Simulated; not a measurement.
# Ru8K6, PBE: a self-consistent calculation at fixed positions

Program: an electronic-structure code (development build), plane waves with its own PAW datasets. The cell is a known structure type with other elements put in, then strained and with its atoms displaced. It was generated, and needn't be a real material.

## Input

Lengths are in Å, energies in eV and positions fractional. Keys for the starting density, mixing and convergence are left out.

```yaml
crystal:
  lattice:
    - [-4.372422, 4.406885, 4.469749]
    - [4.296386, -4.338292, 4.32512]
    - [4.176787, 4.142656, -4.401156]
  atoms:
    - { symbol: Ru, position: [0.153217, 0.131649, 0.141467] }
    - { symbol: Ru, position: [0.850495, 0.487948, 0.982402] }
    - { symbol: Ru, position: [0.500563, 0.010758, 0.354793] }
    - { symbol: Ru, position: [0.982969, 0.820703, 0.487532] }
    - { symbol: Ru, position: [0.33257, 0.511072, 0.00879] }
    - { symbol: Ru, position: [0.680459, 0.666117, 0.69162] }
    - { symbol: Ru, position: [0.019417, 0.344235, 0.510956] }
    - { symbol: Ru, position: [0.477178, 0.976864, 0.837796] }
    - { symbol: K, position: [0.238468, 0.588339, 0.375535] }
    - { symbol: K, position: [0.384912, 0.23976, 0.642358] }
    - { symbol: K, position: [0.744838, 0.868082, 0.136211] }
    - { symbol: K, position: [0.15889, 0.765501, 0.898037] }
    - { symbol: K, position: [0.590243, 0.321509, 0.21597] }
    - { symbol: K, position: [0.865172, 0.139552, 0.745624] }
kpoints:
  mp_grid: { grid: [3, 3, 3], shift: [0.5, 0.5, 0.0] }
magnetization:
  spin_polarized: false
scf:
  occupations: { method: fermi_dirac }
  lower_state_search: "off"
hamiltonian:
  pseudopotentials: { kind: paw }
  xc: pbe
basis:
  ecutwfc: 420
```

## Result

- Free energy: -56222.1033 eV per cell, -4015.8645 eV per atom (its zero depends on the PAW datasets)
- Energy extrapolated to zero smearing: -56221.4899 eV per cell
- Valence electrons: 182
- k-points at the start of the run: 14
- Spin: not polarised

Electrons near each atom are the smooth valence density's integral over a sphere (radii in Å: Ru 1.40, K 1.40). The spheres may overlap, only waves up to 11 Å⁻¹ are summed, and the values aren't ionic charges.

| Atom | Electrons |
|---|---|
| Ru 1 | 14.73 |
| Ru 2 | 14.73 |
| Ru 3 | 14.77 |
| Ru 4 | 14.66 |
| Ru 5 | 14.73 |
| Ru 6 | 14.67 |
| Ru 7 | 14.72 |
| Ru 8 | 14.79 |
| K 9 | 8.10 |
| K 10 | 8.09 |
| K 11 | 8.11 |
| K 12 | 8.19 |
| K 13 | 8.11 |
| K 14 | 8.13 |

Long-wave Fourier components of the smooth valence density, as its integral over the cell times exp(-iG·r), in electrons:

| h k l | d, Å | Re | Im |
|---|---|---|---|
| 1 0 0 | 6.174 | 0.74 | -3.49 |
| 1 -1 0 | 6.155 | -4.61 | -0.81 |
| 1 0 -1 | 6.151 | 1.13 | -2.30 |
| 0 1 -1 | 6.081 | 0.82 | 5.48 |
| 0 1 0 | 6.047 | 2.02 | 0.77 |
| 0 0 1 | 5.880 | 4.83 | 3.22 |
| 1 1 -1 | 4.396 | -2.90 | -5.68 |
| 1 -1 1 | 4.271 | -0.08 | -3.07 |
| 1 -1 -1 | 4.233 | -0.03 | 0.70 |
| 2 0 -1 | 3.618 | -17.1 | 8.88 |
| 2 -1 0 | 3.583 | 23.3 | 2.91 |
| 2 -1 -1 | 3.567 | 17.5 | -5.51 |
| 0 2 -1 | 3.539 | 22.3 | 0.41 |
| 1 -2 1 | 3.526 | 20.6 | -0.41 |

This state isn't known to be the ground state.
